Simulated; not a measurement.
# SbGa, PBE: a self-consistent calculation at fixed positions

Program: an electronic-structure code (development build), plane waves with its own PAW datasets. The cell is a known structure type with other elements put in, then strained and with its atoms displaced. It was generated, and needn't be a real material.

## Input

Lengths are in Å, energies in eV and positions fractional. Keys for the starting density, mixing and convergence are left out.

```yaml
crystal:
  lattice:
    - [1.914588, 3.317697, -0.000536]
    - [-1.913746, 3.317212, -0.001664]
    - [0.000732, -2.212776, 3.437665]
  atoms:
    - { symbol: Sb, position: [0.032934, 0.009857, 0.017587] }
    - { symbol: Ga, position: [0.474224, 0.495009, 0.492347] }
kpoints:
  mp_grid: { grid: [6, 6, 5], shift: [0.0, 0.0, 0.0] }
magnetization:
  spin_polarized: false
scf:
  occupations: { method: fermi_dirac }
  lower_state_search: "off"
hamiltonian:
  pseudopotentials: { kind: paw }
  xc: pbe
basis:
  ecutwfc: 420
```

## Result

- Free energy: -10267.2245 eV per cell, -5133.6123 eV per atom (its zero depends on the PAW datasets)
- Energy extrapolated to zero smearing: -10267.2115 eV per cell
- Valence electrons: 28
- k-points at the start of the run: 92
- Spin: not polarised

Electrons near each atom are the smooth valence density's integral over a sphere (radii in Å: Sb 1.40, Ga 1.40). The spheres may overlap, only waves up to 11 Å⁻¹ are summed, and the values aren't ionic charges.

| Atom | Electrons |
|---|---|
| Sb 1 | 13.18 |
| Ga 2 | 12.09 |

Long-wave Fourier components of the smooth valence density, as its integral over the cell times exp(-iG·r), in electrons:

| h k l | d, Å | Re | Im |
|---|---|---|---|
| 0 0 1 | 3.437 | 0.09 | -1.56 |
| 1 1 -1 | 3.159 | -0.09 | -2.82 |
| 1 0 0 | 3.157 | -0.15 | -3.41 |
| 0 1 0 | 3.156 | -0.09 | -0.87 |
| 0 1 -1 | 2.790 | 17.0 | 0.26 |
| 1 1 0 | 2.789 | 16.5 | -0.53 |
| 1 0 -1 | 2.789 | 16.9 | 0.19 |
| 1 1 -2 | 2.036 | 12.9 | 0.40 |
| 1 0 1 | 2.035 | 12.5 | -0.38 |
| 0 1 1 | 2.034 | 12.8 | -0.46 |
| 2 1 -1 | 1.915 | 11.5 | 0.06 |
| 1 2 -1 | 1.915 | 12.0 | -0.03 |
| 1 -1 0 | 1.914 | 12.1 | 0.08 |
| 0 1 -2 | 1.752 | -1.33 | 1.20 |

This state isn't known to be the ground state.
